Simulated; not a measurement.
# Tl2Pt2Mn2, PBE: a self-consistent calculation at fixed positions

Program: an electronic-structure code (development build), plane waves with its own PAW datasets. The cell is a known structure type with other elements put in, at an estimated volume. It was generated, and needn't be a real material.

## Input

Lengths are in Å, energies in eV and positions fractional. Keys for the starting density, mixing and convergence are left out.

```yaml
crystal:
  lattice:
    - [4.622252, 0.0, 0.0]
    - [-2.311126, 4.00299, 0.0]
    - [0.0, 0.0, 5.955101]
  atoms:
    - { symbol: Tl, position: [0.3333, 0.6667, 0.75] }
    - { symbol: Tl, position: [0.6666, 0.3333, 0.25] }
    - { symbol: Pt, position: [0.3333, 0.6667, 0.25] }
    - { symbol: Pt, position: [0.6666, 0.3333, 0.75] }
    - { symbol: Mn, position: [0.0, 0.0, 0.0] }
    - { symbol: Mn, position: [0.0, 0.0, 0.5] }
kpoints:
  mp_grid: { grid: [5, 5, 3], shift: [0.0, 0.0, 0.5] }
magnetization:
  spin_polarized: false
scf:
  occupations: { method: fermi_dirac }
  lower_state_search: "off"
hamiltonian:
  pseudopotentials: { kind: paw }
  xc: pbe
basis:
  ecutwfc: 420
```

## Result

- Free energy: -55727.7931 eV per cell, -9287.9655 eV per atom (its zero depends on the PAW datasets)
- Energy extrapolated to zero smearing: -55727.5303 eV per cell
- Valence electrons: 92
- k-points at the start of the run: 18
- Spin: not polarised

Electrons near each atom are the smooth valence density's integral over a sphere (radii in Å: Tl 1.40, Pt 1.40, Mn 1.40). The spheres may overlap, only waves up to 11 Å⁻¹ are summed, and the values aren't ionic charges.

| Atom | Electrons |
|---|---|
| Tl 1 | 11.48 |
| Tl 2 | 11.48 |
| Pt 3 | 16.96 |
| Pt 4 | 16.96 |
| Mn 5 | 14.02 |
| Mn 6 | 14.02 |

Long-wave Fourier components of the smooth valence density, as its integral over the cell times exp(-iG·r), in electrons:

| h k l | d, Å | Re | Im |
|---|---|---|---|
| 0 1 0 | 4.003 | 1.70 | 0.00 |
| 1 0 0 | 4.003 | 1.69 | -0.01 |
| 1 -1 0 | 4.003 | 1.69 | -0.01 |
| 0 1 1 | 3.322 | 7.30 | 0.00 |
| 0 1 -1 | 3.322 | -7.30 | 0.00 |
| 1 0 1 | 3.322 | -7.30 | 0.00 |
| 1 0 -1 | 3.322 | 7.30 | 0.00 |
| 1 -1 1 | 3.322 | 7.30 | 0.00 |
| 1 -1 -1 | 3.322 | -7.30 | 0.00 |
| 0 0 2 | 2.978 | -14.7 | 0.00 |
| 0 1 2 | 2.389 | 31.1 | 0.00 |
| 0 1 -2 | 2.389 | 31.1 | 0.00 |
| 1 0 2 | 2.389 | 31.1 | 0.00 |
| 1 0 -2 | 2.389 | 31.1 | 0.00 |

This state isn't known to be the ground state.
